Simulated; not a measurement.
# SeCH2, r2SCAN: a self-consistent calculation at fixed positions

Program: an electronic-structure code (development build), plane waves with its own PAW datasets. The system is an isolated atom, molecule or cluster in a periodic box.

## Input

Lengths are in Å, energies in eV and positions fractional. Keys for the starting density, mixing and convergence are left out.

```yaml
crystal:
  lattice:
    - [13.348868, 0.0, 0.0]
    - [0.0, 13.483695, 0.0]
    - [0.0, 0.0, 12.228202]
  atoms:
    - { symbol: Se, position: [0.575355487, 0.579601609, 0.475981891] }
    - { symbol: C, position: [0.497343724, 0.483788895, 0.498279405] }
    - { symbol: H, position: [0.424644513, 0.487864208, 0.463561519] }
    - { symbol: H, position: [0.522524145, 0.420398391, 0.536438481] }
kpoints:
  mp_grid: { grid: [1, 1, 1], shift: [0.0, 0.0, 0.0] }
magnetization:
  spin_polarized: false
scf:
  occupations: { method: fixed }
  lower_state_search: "off"
hamiltonian:
  pseudopotentials: { kind: paw }
  xc: r2scan
basis:
  ecutwfc: 500
```

## Result

- Free energy: -5759.9004 eV per cell, -1439.9751 eV per atom (its zero depends on the PAW datasets)
- Valence electrons: 22
- k-points at the start of the run: 1
- Spin: not polarised

Electrons near each atom are the smooth valence density's integral over a sphere (radii in Å: Se 1.40, C 1.06, H 0.66). The spheres may overlap, only waves up to 11 Å⁻¹ are summed, and the values aren't ionic charges.

| Atom | Electrons |
|---|---|
| Se 1 | 15.40 |
| C 2 | 4.44 |
| H 3 | 0.91 |
| H 4 | 0.95 |

Long-wave Fourier components of the smooth valence density, as its integral over the cell times exp(-iG·r), in electrons:

| h k l | d, Å | Re | Im |
|---|---|---|---|
| 0 1 0 | 13.484 | -19.4 | 6.66 |
| 1 0 0 | 13.349 | -19.6 | 6.82 |
| 0 0 1 | 12.228 | -21.1 | -2.40 |
| 1 1 0 | 9.486 | 14.0 | -11.5 |
| 1 -1 0 | 9.486 | 20.6 | -0.10 |
| 0 1 1 | 9.058 | 19.8 | -4.34 |
| 0 1 -1 | 9.058 | 17.5 | -8.46 |
| 1 0 1 | 9.017 | 19.8 | -4.47 |
| 1 0 -1 | 9.017 | 17.9 | -8.66 |
| 1 1 1 | 7.495 | -15.3 | 9.79 |
| 1 1 -1 | 7.495 | -11.7 | 12.4 |
| 1 -1 1 | 7.495 | -19.6 | -2.18 |
| 1 -1 -1 | 7.495 | -20.2 | 2.40 |
| 0 2 0 | 6.742 | 12.8 | -10.8 |

This state isn't known to be the ground state.
